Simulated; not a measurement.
# ZnGa, LDA: a self-consistent calculation at fixed positions

Program: an electronic-structure code (development build), plane waves with its own PAW datasets. The cell is disordered. It was generated, and needn't be a real material.

## Input

Lengths are in Å, energies in eV and positions fractional. Keys for the starting density, mixing and convergence are left out.

```yaml
crystal:
  lattice:
    - [4.024179, -0.362633, -0.427298]
    - [0.005144, 2.638833, 0.236112]
    - [0.11875, -1.089565, 3.477116]
  atoms:
    - { symbol: Zn, position: [0.40665, 0.799001, 0.877197] }
    - { symbol: Ga, position: [0.943802, 0.098498, 0.371178] }
kpoints:
  mp_grid: { grid: [5, 7, 5], shift: [0.0, 0.0, 0.0] }
magnetization:
  spin_polarized: false
scf:
  occupations: { method: cold, width: 0.0114 }
  lower_state_search: "off"
hamiltonian:
  pseudopotentials: { kind: paw }
  xc: lda
basis:
  ecutwfc: 420
```

## Result

- Free energy: -6952.8287 eV per cell, -3476.4144 eV per atom (its zero depends on the PAW datasets)
- Energy extrapolated to zero smearing: -6952.8287 eV per cell
- Valence electrons: 25
- k-points at the start of the run: 88
- Spin: not polarised

Electrons near each atom are the smooth valence density's integral over a sphere (radii in Å: Zn 1.40, Ga 1.40). The spheres may overlap, only waves up to 11 Å⁻¹ are summed, and the values aren't ionic charges.

| Atom | Electrons |
|---|---|
| Zn 1 | 11.13 |
| Ga 2 | 11.87 |

Long-wave Fourier components of the smooth valence density, as its integral over the cell times exp(-iG·r), in electrons:

| h k l | d, Å | Re | Im |
|---|---|---|---|
| 1 0 0 | 4.036 | 1.71 | -1.75 |
| 0 0 1 | 3.555 | -0.22 | -0.76 |
| 1 0 -1 | 2.756 | -15.6 | 5.28 |
| 1 0 1 | 2.587 | -4.91 | -15.1 |
| 0 1 0 | 2.574 | 9.04 | 2.50 |
| 0 1 -1 | 2.341 | 5.23 | 11.1 |
| 1 -1 0 | 2.284 | -1.20 | 10.7 |
| 1 -1 1 | 2.076 | -5.02 | -7.57 |
| 1 1 0 | 2.071 | 8.62 | -8.12 |
| 2 0 0 | 2.018 | 7.79 | 10.4 |
| 1 1 -1 | 1.977 | -6.24 | 0.48 |
| 0 1 1 | 1.898 | -9.21 | 4.17 |
| 2 0 -1 | 1.805 | -1.00 | 2.95 |
| 1 -1 -1 | 1.798 | -6.99 | 4.74 |

This state isn't known to be the ground state.
